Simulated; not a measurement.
# Hg19, r2SCAN: a self-consistent calculation at fixed positions

Program: an electronic-structure code (development build), plane waves with its own PAW datasets. The system is an isolated atom, molecule or cluster in a periodic box.

## Input

Lengths are in Å, energies in eV and positions fractional. Keys for the starting density, mixing and convergence are left out.

```yaml
crystal:
  lattice:
    - [17.225925, 0.0, 0.0]
    - [0.0, 18.823493, 0.0]
    - [0.0, 0.0, 17.094617]
  atoms:
    - { symbol: Hg, position: [0.346054253, 0.476941438, 0.719580301] }
    - { symbol: Hg, position: [0.530610222, 0.48824265, 0.688263582] }
    - { symbol: Hg, position: [0.435167079, 0.360105058, 0.597784061] }
    - { symbol: Hg, position: [0.721717843, 0.499037741, 0.655889447] }
    - { symbol: Hg, position: [0.624542814, 0.376166392, 0.568597518] }
    - { symbol: Hg, position: [0.514407988, 0.254664073, 0.472983909] }
    - { symbol: Hg, position: [0.417808285, 0.613822078, 0.620762536] }
    - { symbol: Hg, position: [0.316712879, 0.487222997, 0.529100074] }
    - { symbol: Hg, position: [0.609164611, 0.61963324, 0.590170112] }
    - { symbol: Hg, position: [0.506010567, 0.498576828, 0.498773101] }
    - { symbol: Hg, position: [0.397409059, 0.379993316, 0.410242304] }
    - { symbol: Hg, position: [0.690457357, 0.510847232, 0.472200265] }
    - { symbol: Hg, position: [0.586337855, 0.394441459, 0.376045594] }
    - { symbol: Hg, position: [0.492134983, 0.745335927, 0.520724419] }
    - { symbol: Hg, position: [0.385041431, 0.628205835, 0.429164344] }
    - { symbol: Hg, position: [0.278282157, 0.50233353, 0.341334758] }
    - { symbol: Hg, position: [0.575871398, 0.638100893, 0.399150468] }
    - { symbol: Hg, position: [0.471234085, 0.516345742, 0.309574816] }
    - { symbol: Hg, position: [0.659484163, 0.528621746, 0.280419699] }
kpoints:
  mp_grid: { grid: [1, 1, 1], shift: [0.0, 0.0, 0.0] }
magnetization:
  spin_polarized: false
scf:
  occupations: { method: fermi_dirac, width: 0.093 }
  lower_state_search: "off"
hamiltonian:
  pseudopotentials: { kind: paw }
  xc: r2scan
basis:
  ecutwfc: 500
```

## Result

- Free energy: -262724.0239 eV per cell, -13827.5802 eV per atom (its zero depends on the PAW datasets)
- Energy extrapolated to zero smearing: -262724.0238 eV per cell
- Valence electrons: 380
- k-points at the start of the run: 1
- Spin: not polarised

Electrons near each atom are the smooth valence density's integral over a sphere (radii in Å: Hg 1.40). The spheres may overlap, only waves up to 11 Å⁻¹ are summed, and the values aren't ionic charges.

| Atom | Electrons |
|---|---|
| Hg 1 | 18.51 |
| Hg 2 | 18.53 |
| Hg 3 | 18.52 |
| Hg 4 | 18.52 |
| Hg 5 | 18.52 |
| Hg 6 | 18.51 |
| Hg 7 | 18.52 |
| Hg 8 | 18.52 |
| Hg 9 | 18.53 |
| Hg 10 | 18.55 |
| Hg 11 | 18.53 |
| Hg 12 | 18.54 |
| Hg 13 | 18.53 |
| Hg 14 | 18.51 |
| Hg 15 | 18.52 |
| Hg 16 | 18.51 |
| Hg 17 | 18.52 |
| Hg 18 | 18.52 |
| Hg 19 | 18.51 |

Long-wave Fourier components of the smooth valence density, as its integral over the cell times exp(-iG·r), in electrons:

| h k l | d, Å | Re | Im |
|---|---|---|---|
| 0 1 0 | 18.823 | -290 | 2.00 |
| 1 0 0 | 17.226 | -271 | 5.67 |
| 0 0 1 | 17.095 | -270 | -1.85 |
| 1 1 0 | 12.708 | 190 | -5.80 |
| 1 -1 0 | 12.708 | 194 | -3.13 |
| 0 1 1 | 12.655 | 194 | 0.29 |
| 0 1 -1 | 12.655 | 190 | -1.84 |
| 1 0 1 | 12.134 | 197 | -3.71 |
| 1 0 -1 | 12.134 | 199 | -5.83 |
| 1 1 1 | 10.199 | -128 | 4.54 |
| 1 1 -1 | 10.199 | -132 | 4.17 |
| 1 -1 1 | 10.199 | -127 | 2.22 |
| 1 -1 -1 | 10.199 | -128 | 4.06 |
| 0 2 0 | 9.412 | 132 | -2.30 |

This state isn't known to be the ground state.
